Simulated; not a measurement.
# N2Cu2I2, HSE06: a self-consistent calculation at fixed positions

Program: an electronic-structure code (development build), plane waves with its own PAW datasets. The cell is a known structure type with other elements put in, at an estimated volume. It was generated, and needn't be a real material.

## Input

Lengths are in Å, energies in eV and positions fractional. Keys for the starting density, mixing and convergence are left out.

```yaml
crystal:
  lattice:
    - [3.9163294, 0.0, 0.0]
    - [0.0, 3.49299594, 0.0]
    - [0.0, 0.0, 8.89894102]
  atoms:
    - { symbol: "N", position: [0.0, 0.0, 0.97], spin: 0.0 }
    - { symbol: "N", position: [0.5, 0.5, 0.03], spin: 0.0 }
    - { symbol: Cu, position: [0.0, 0.5, 0.08], spin: 1.0 }
    - { symbol: Cu, position: [0.5, 0.0, 0.92], spin: 1.0 }
    - { symbol: I, position: [0.0, 0.0, 0.315], spin: 0.0 }
    - { symbol: I, position: [0.5, 0.5, 0.685], spin: 0.0 }
kpoints:
  mp_grid: { grid: [5, 5, 2], shift: [0, 0, 0] }
magnetization:
  spin_polarized: true
scf:
  occupations: { method: fermi_dirac, width: 0.0593 }
hamiltonian:
  pseudopotentials: { kind: paw }
  xc: hse06
basis:
  ecutwfc: 420
```

## Result

- Free energy: -29044.3054 eV per cell, -4840.7176 eV per atom (its zero depends on the PAW datasets)
- Energy extrapolated to zero smearing: -29044.2965 eV per cell
- Valence electrons: 82
- k-points at the start of the run: 18
- Spin: collinear
- Total spin moment of the cell: about 2.3 μB

Electrons near each atom are the smooth valence density's integral over a sphere (radii in Å: N 1.02, Cu 1.40, I 1.40). The spheres may overlap, only waves up to 11 Å⁻¹ are summed, and the values aren't ionic charges. The spin moments are the program's own, from other spheres that don't overlap.

| Atom | Electrons | Spin moment, μB |
|---|---|---|
| N 1 | 4.61 | 0.64 |
| N 2 | 4.61 | 0.64 |
| Cu 3 | 19.04 | 0.10 |
| Cu 4 | 19.04 | 0.10 |
| I 5 | 15.02 | 0.19 |
| I 6 | 15.02 | 0.19 |

Long-wave Fourier components of the smooth valence density, as its integral over the cell times exp(-iG·r), in electrons:

| h k l | d, Å | Re | Im |
|---|---|---|---|
| 0 0 1 | 8.899 | 28.8 | 0.00 |
| 0 0 2 | 4.449 | 7.49 | 0.00 |
| 1 0 1 | 3.585 | 0.00 | -34.6 |
| 1 0 -1 | 3.585 | 0.00 | 34.6 |
| 0 1 1 | 3.252 | 0.00 | -4.07 |
| 0 1 -1 | 3.252 | 0.00 | 4.07 |
| 0 0 3 | 2.966 | 26.2 | 0.00 |
| 1 0 2 | 2.940 | 0.00 | -7.50 |
| 1 0 -2 | 2.940 | 0.00 | 7.50 |
| 0 1 2 | 2.748 | 0.00 | 39.3 |
| 0 1 -2 | 2.748 | 0.00 | -39.3 |
| 1 1 0 | 2.607 | -3.65 | 0.00 |
| 1 -1 0 | 2.607 | -3.65 | 0.00 |
| 1 1 1 | 2.502 | -24.5 | 0.00 |

This state isn't known to be the ground state.
